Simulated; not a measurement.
# La3Ni2N3B2, a composed functional: a self-consistent calculation at fixed positions

Program: an electronic-structure code (development build), plane waves with its own PAW datasets. The cell is strained, with displaced atoms. It was generated, and needn't be a real material.

## Input

Lengths are in Å, energies in eV and positions fractional. Keys for the starting density, mixing and convergence are left out.

```yaml
crystal:
  lattice:
    - [-0.095151, 3.656999, 0.147467]
    - [3.810389, -0.095151, 0.012409]
    - [1.823412, 1.374396, -10.13948]
  atoms:
    - { symbol: La, position: [0.384847, 0.365495, 0.256694] }
    - { symbol: La, position: [0.646607, 0.640959, 0.743565] }
    - { symbol: Ni, position: [0.20921, 0.71693, 0.508224] }
    - { symbol: Ni, position: [0.703773, 0.240635, 0.503145] }
    - { symbol: "N", position: [0.120199, 0.134876, 0.751375] }
    - { symbol: "N", position: [0.898232, 0.866881, 0.250451] }
    - { symbol: La, position: [0.998387, 0.023046, 0.002794] }
    - { symbol: "N", position: [0.496266, 0.486968, 0.009047] }
    - { symbol: B, position: [0.202261, 0.204482, 0.602641] }
    - { symbol: B, position: [0.803647, 0.790978, 0.393627] }
kpoints:
  mp_grid: { grid: [5, 5, 2], shift: [0.5, 0.0, 0.0] }
magnetization:
  spin_polarized: false
scf:
  occupations: { method: gaussian, width: 0.0217 }
  lower_state_search: "off"
hamiltonian:
  pseudopotentials: { kind: paw }
  xc: { exchange: { slater: 0.35, rpbe: 0.65 }, correlation: pbe }
basis:
  ecutwfc: 420
```

## Result

- Free energy: -31590.1058 eV per cell, -3159.0106 eV per atom (its zero depends on the PAW datasets)
- Energy extrapolated to zero smearing: -31590.1048 eV per cell
- Valence electrons: 90
- k-points at the start of the run: 26
- Spin: not polarised

Electrons near each atom are the smooth valence density's integral over a sphere (radii in Å: La 1.40, Ni 1.38, N 1.02, B 1.15). The spheres may overlap, only waves up to 11 Å⁻¹ are summed, and the values aren't ionic charges.

| Atom | Electrons |
|---|---|
| La 1 | 8.32 |
| La 2 | 8.33 |
| Ni 3 | 18.07 |
| Ni 4 | 18.03 |
| N 5 | 4.93 |
| N 6 | 4.99 |
| La 7 | 8.32 |
| N 8 | 4.71 |
| B 9 | 3.33 |
| B 10 | 3.37 |

Long-wave Fourier components of the smooth valence density, as its integral over the cell times exp(-iG·r), in electrons:

| h k l | d, Å | Re | Im |
|---|---|---|---|
| 0 0 1 | 10.194 | -25.4 | 0.75 |
| 0 0 2 | 5.097 | 21.7 | -2.96 |
| 0 1 0 | 3.748 | -1.72 | -1.33 |
| 0 1 1 | 3.735 | 2.31 | -0.69 |
| 1 0 0 | 3.639 | 0.69 | 0.16 |
| 1 0 1 | 3.539 | 1.03 | 0.73 |
| 0 0 3 | 3.398 | -17.6 | 2.19 |
| 0 1 -1 | 3.335 | 3.06 | -0.85 |
| 1 0 -1 | 3.325 | 0.94 | -0.54 |
| 0 1 2 | 3.307 | -1.16 | -0.96 |
| 1 0 2 | 3.110 | -2.00 | -0.32 |
| 1 0 -2 | 2.833 | 2.47 | -0.47 |
| 0 1 -2 | 2.796 | -0.36 | -1.73 |
| 0 1 3 | 2.769 | 3.00 | -0.27 |

This state isn't known to be the ground state.
